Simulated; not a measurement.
# PtSe2P2Tl2O8, a composed functional: a self-consistent calculation at fixed positions

Program: an electronic-structure code (development build), plane waves with its own PAW datasets. The cell is a stack of two films. It was generated, and needn't be a real material.

## Input

Lengths are in Å, energies in eV and positions fractional. Keys for the starting density, mixing and convergence are left out.

```yaml
crystal:
  lattice:
    - [4.940121, 0.008552, 0.012052]
    - [-0.01169, -6.751021, 0.016615]
    - [0.01739, -0.017539, 7.113076]
  atoms:
    - { symbol: Pt, position: [0.506243, 0.029051, 0.121806] }
    - { symbol: Se, position: [0.730002, 0.366969, 0.13112] }
    - { symbol: Se, position: [0.251822, 0.686895, 0.128651] }
    - { symbol: P, position: [0.781043, 0.107462, 0.391915] }
    - { symbol: P, position: [0.759599, 0.615229, 0.843238] }
    - { symbol: Tl, position: [0.256693, 0.355157, 0.618433] }
    - { symbol: Tl, position: [0.26091, 0.855365, 0.60745] }
    - { symbol: O, position: [0.061395, 0.102488, 0.476716] }
    - { symbol: O, position: [0.48352, 0.593082, 0.774388] }
    - { symbol: O, position: [0.12942, 0.610297, 0.422031] }
    - { symbol: O, position: [0.380996, 0.109755, 0.81251] }
    - { symbol: O, position: [0.595659, 0.290752, 0.464736] }
    - { symbol: O, position: [0.926675, 0.802563, 0.775324] }
    - { symbol: O, position: [0.926162, 0.425351, 0.784194] }
    - { symbol: O, position: [0.608655, 0.92531, 0.458825] }
kpoints:
  mp_grid: { grid: [4, 3, 3], shift: [0.5, 0.5, 0.0] }
magnetization:
  spin_polarized: false
scf:
  occupations: { method: fermi_dirac, width: 0.0724 }
  lower_state_search: "off"
hamiltonian:
  pseudopotentials: { kind: paw }
  xc: { exchange: rpbe, correlation: pbe }
basis:
  ecutwfc: 420
```

## Result

- Free energy: -52464.8550 eV per cell, -3497.6570 eV per atom (its zero depends on the PAW datasets)
- Energy extrapolated to zero smearing: -52464.8080 eV per cell
- Valence electrons: 134
- k-points at the start of the run: 18
- Spin: not polarised

Electrons near each atom are the smooth valence density's integral over a sphere (radii in Å: Pt 1.40, Se 1.40, P 1.39, Tl 1.40, O 0.95). The spheres may overlap, only waves up to 11 Å⁻¹ are summed, and the values aren't ionic charges.

| Atom | Electrons |
|---|---|
| Pt 1 | 16.76 |
| Se 2 | 14.81 |
| Se 3 | 14.66 |
| P 4 | 8.15 |
| P 5 | 8.35 |
| Tl 6 | 11.48 |
| Tl 7 | 11.48 |
| O 8 | 5.96 |
| O 9 | 5.98 |
| O 10 | 5.48 |
| O 11 | 5.48 |
| O 12 | 5.82 |
| O 13 | 5.84 |
| O 14 | 5.85 |
| O 15 | 5.87 |

Long-wave Fourier components of the smooth valence density, as its integral over the cell times exp(-iG·r), in electrons:

| h k l | d, Å | Re | Im |
|---|---|---|---|
| 0 0 1 | 7.113 | -2.66 | -1.23 |
| 0 1 0 | 6.751 | 0.83 | -0.60 |
| 1 0 0 | 4.940 | -16.4 | -11.7 |
| 0 1 1 | 4.909 | -11.0 | -2.01 |
| 0 1 -1 | 4.885 | -2.05 | 10.9 |
| 1 0 1 | 4.067 | -0.59 | 21.6 |
| 1 0 -1 | 4.048 | -20.7 | 1.71 |
| 1 -1 0 | 3.993 | -34.6 | -9.67 |
| 1 1 0 | 3.980 | 5.67 | 3.63 |
| 0 0 2 | 3.557 | -0.21 | -29.3 |
| 1 -1 1 | 3.484 | -13.3 | 18.1 |
| 1 1 1 | 3.483 | 6.36 | -18.5 |
| 1 -1 -1 | 3.481 | -19.5 | -37.5 |
| 1 1 -1 | 3.463 | -5.79 | 6.92 |

This state isn't known to be the ground state.
